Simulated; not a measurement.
# Ge8Mo4, r2SCAN: a self-consistent calculation at fixed positions

Program: an electronic-structure code (development build), plane waves with its own PAW datasets. The cell is strained, with displaced atoms. It was generated, and needn't be a real material.

## Input

Lengths are in Å, energies in eV and positions fractional. Keys for the starting density, mixing and convergence are left out.

```yaml
crystal:
  lattice:
    - [6.428114, 0.010883, 0.006439]
    - [0.005921, 3.506454, -0.009445]
    - [0.008712, -0.023488, 8.683209]
  atoms:
    - { symbol: Ge, position: [0.838672, 0.275715, 0.008561] }
    - { symbol: Ge, position: [0.613921, 0.794377, 0.545377] }
    - { symbol: Ge, position: [0.348809, 0.265428, 0.439169] }
    - { symbol: Ge, position: [0.126176, 0.733751, 0.957911] }
    - { symbol: Mo, position: [0.228003, 0.235454, 0.174444] }
    - { symbol: Mo, position: [0.24631, 0.707836, 0.694776] }
    - { symbol: Mo, position: [0.731511, 0.257795, 0.310897] }
    - { symbol: Mo, position: [0.711033, 0.703886, 0.8491] }
    - { symbol: Ge, position: [0.911492, 0.29144, 0.619258] }
    - { symbol: Ge, position: [0.565196, 0.689116, 0.123755] }
    - { symbol: Ge, position: [0.441305, 0.326094, 0.86745] }
    - { symbol: Ge, position: [0.069808, 0.731998, 0.340501] }
kpoints:
  mp_grid: { grid: [3, 5, 2], shift: [0.5, 0.5, 0.0] }
magnetization:
  spin_polarized: false
scf:
  occupations: { method: fermi_dirac }
  lower_state_search: "off"
hamiltonian:
  pseudopotentials: { kind: paw }
  xc: r2scan
basis:
  ecutwfc: 500
```

## Result

- Free energy: -54290.6584 eV per cell, -4524.2215 eV per atom (its zero depends on the PAW datasets)
- Energy extrapolated to zero smearing: -54290.6250 eV per cell
- Valence electrons: 168
- k-points at the start of the run: 16
- Spin: not polarised

Electrons near each atom are the smooth valence density's integral over a sphere (radii in Å: Ge 1.40, Mo 1.40). The spheres may overlap, only waves up to 11 Å⁻¹ are summed, and the values aren't ionic charges.

| Atom | Electrons |
|---|---|
| Ge 1 | 13.64 |
| Ge 2 | 13.14 |
| Ge 3 | 13.26 |
| Ge 4 | 13.39 |
| Mo 5 | 12.84 |
| Mo 6 | 12.72 |
| Mo 7 | 12.59 |
| Mo 8 | 13.22 |
| Ge 9 | 12.93 |
| Ge 10 | 13.31 |
| Ge 11 | 13.62 |
| Ge 12 | 13.21 |

Long-wave Fourier components of the smooth valence density, as its integral over the cell times exp(-iG·r), in electrons:

| h k l | d, Å | Re | Im |
|---|---|---|---|
| 0 0 1 | 8.683 | 6.80 | -0.93 |
| 1 0 0 | 6.428 | -4.97 | 1.19 |
| 1 0 1 | 5.171 | -2.53 | -0.04 |
| 1 0 -1 | 5.161 | 3.41 | 6.00 |
| 0 0 2 | 4.342 | 9.50 | 7.20 |
| 1 0 2 | 3.601 | 3.17 | 6.61 |
| 1 0 -2 | 3.594 | -5.58 | 8.98 |
| 0 1 0 | 3.506 | -18.2 | -0.18 |
| 0 1 -1 | 3.257 | 2.77 | 8.49 |
| 0 1 1 | 3.245 | -18.4 | -1.57 |
| 2 0 0 | 3.214 | -12.9 | -9.29 |
| 1 1 0 | 3.083 | 5.76 | -1.09 |
| 1 -1 0 | 3.074 | -1.53 | 0.98 |
| 2 0 1 | 3.016 | -14.9 | -4.50 |

This state isn't known to be the ground state.
